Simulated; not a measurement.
# Ba2Sn2Cu4Se8, PBE: a self-consistent calculation at fixed positions

Program: an electronic-structure code (development build), plane waves with its own PAW datasets. The cell matches entry 4000567 of the Crystallography Open Database, at 0.971 times its volume per atom.

## Input

Lengths are in Å, energies in eV and positions fractional. Keys for the starting density, mixing and convergence are left out.

```yaml
crystal:
  lattice:
    - [-11.011046, 0.0, 0.0]
    - [0.0, -5.562848, 3.343015]
    - [0.0, 5.562848, 3.343015]
  atoms:
    - { symbol: Ba, position: [0.0, 0.63985, 0.63985] }
    - { symbol: Ba, position: [0.5, 0.63985, 0.63985] }
    - { symbol: Sn, position: [0.75, 0.3745, 0.07978] }
    - { symbol: Sn, position: [0.25, 0.07978, 0.3745] }
    - { symbol: Cu, position: [0.87152, 0.01201, 0.44133] }
    - { symbol: Cu, position: [0.12848, 0.44133, 0.01201] }
    - { symbol: Cu, position: [0.62848, 0.01201, 0.44133] }
    - { symbol: Cu, position: [0.37152, 0.44133, 0.01201] }
    - { symbol: Se, position: [0.92842, 0.63458, 0.13008] }
    - { symbol: Se, position: [0.07158, 0.13008, 0.63458] }
    - { symbol: Se, position: [0.57158, 0.63458, 0.13008] }
    - { symbol: Se, position: [0.42842, 0.13008, 0.63458] }
    - { symbol: Se, position: [0.75, 0.32628, 0.44406] }
    - { symbol: Se, position: [0.25, 0.44406, 0.32628] }
    - { symbol: Se, position: [0.75, 0.96954, 0.7494] }
    - { symbol: Se, position: [0.25, 0.7494, 0.96954] }
kpoints:
  mp_grid: { grid: [2, 3, 3], shift: [0.5, 0.5, 0.5] }
magnetization:
  spin_polarized: false
scf:
  occupations: { method: fermi_dirac }
  lower_state_search: "off"
hamiltonian:
  pseudopotentials: { kind: paw }
  xc: pbe
basis:
  ecutwfc: 420
```

## Result

- Free energy: -94212.4244 eV per cell, -5888.2765 eV per atom (its zero depends on the PAW datasets)
- Energy extrapolated to zero smearing: -94212.4228 eV per cell
- Valence electrons: 252
- k-points at the start of the run: 4
- Spin: not polarised

Electrons near each atom are the smooth valence density's integral over a sphere (radii in Å: Ba 1.40, Sn 1.40, Cu 1.40, Se 1.40). The spheres may overlap, only waves up to 11 Å⁻¹ are summed, and the values aren't ionic charges.

| Atom | Electrons |
|---|---|
| Ba 1 | 7.34 |
| Ba 2 | 7.34 |
| Sn 3 | 12.40 |
| Sn 4 | 12.40 |
| Cu 5 | 18.61 |
| Cu 6 | 18.61 |
| Cu 7 | 18.61 |
| Cu 8 | 18.61 |
| Se 9 | 15.18 |
| Se 10 | 15.18 |
| Se 11 | 15.18 |
| Se 12 | 15.18 |
| Se 13 | 15.19 |
| Se 14 | 15.19 |
| Se 15 | 15.12 |
| Se 16 | 15.12 |

Long-wave Fourier components of the smooth valence density, as its integral over the cell times exp(-iG·r), in electrons:

| h k l | d, Å | Re | Im |
|---|---|---|---|
| 0 0 1 | 5.731 | -10.2 | -18.2 |
| 0 1 0 | 5.731 | -10.2 | -18.2 |
| 0 1 -1 | 5.563 | -85.8 | 0.00 |
| 2 0 0 | 5.505 | -33.6 | 0.00 |
| 1 0 1 | 5.083 | 3.64 | -34.2 |
| 1 0 -1 | 5.083 | -3.64 | -34.2 |
| 1 1 0 | 5.083 | -3.64 | 34.2 |
| 1 -1 0 | 5.083 | 3.64 | 34.2 |
| 1 1 -1 | 4.965 | 7.68 | 0.00 |
| 1 -1 1 | 4.965 | -7.68 | 0.00 |
| 2 0 1 | 3.970 | -2.82 | 21.1 |
| 2 0 -1 | 3.970 | -2.82 | -21.1 |
| 2 1 0 | 3.970 | -2.82 | 21.1 |
| 2 -1 0 | 3.970 | -2.82 | -21.1 |

This state isn't known to be the ground state.
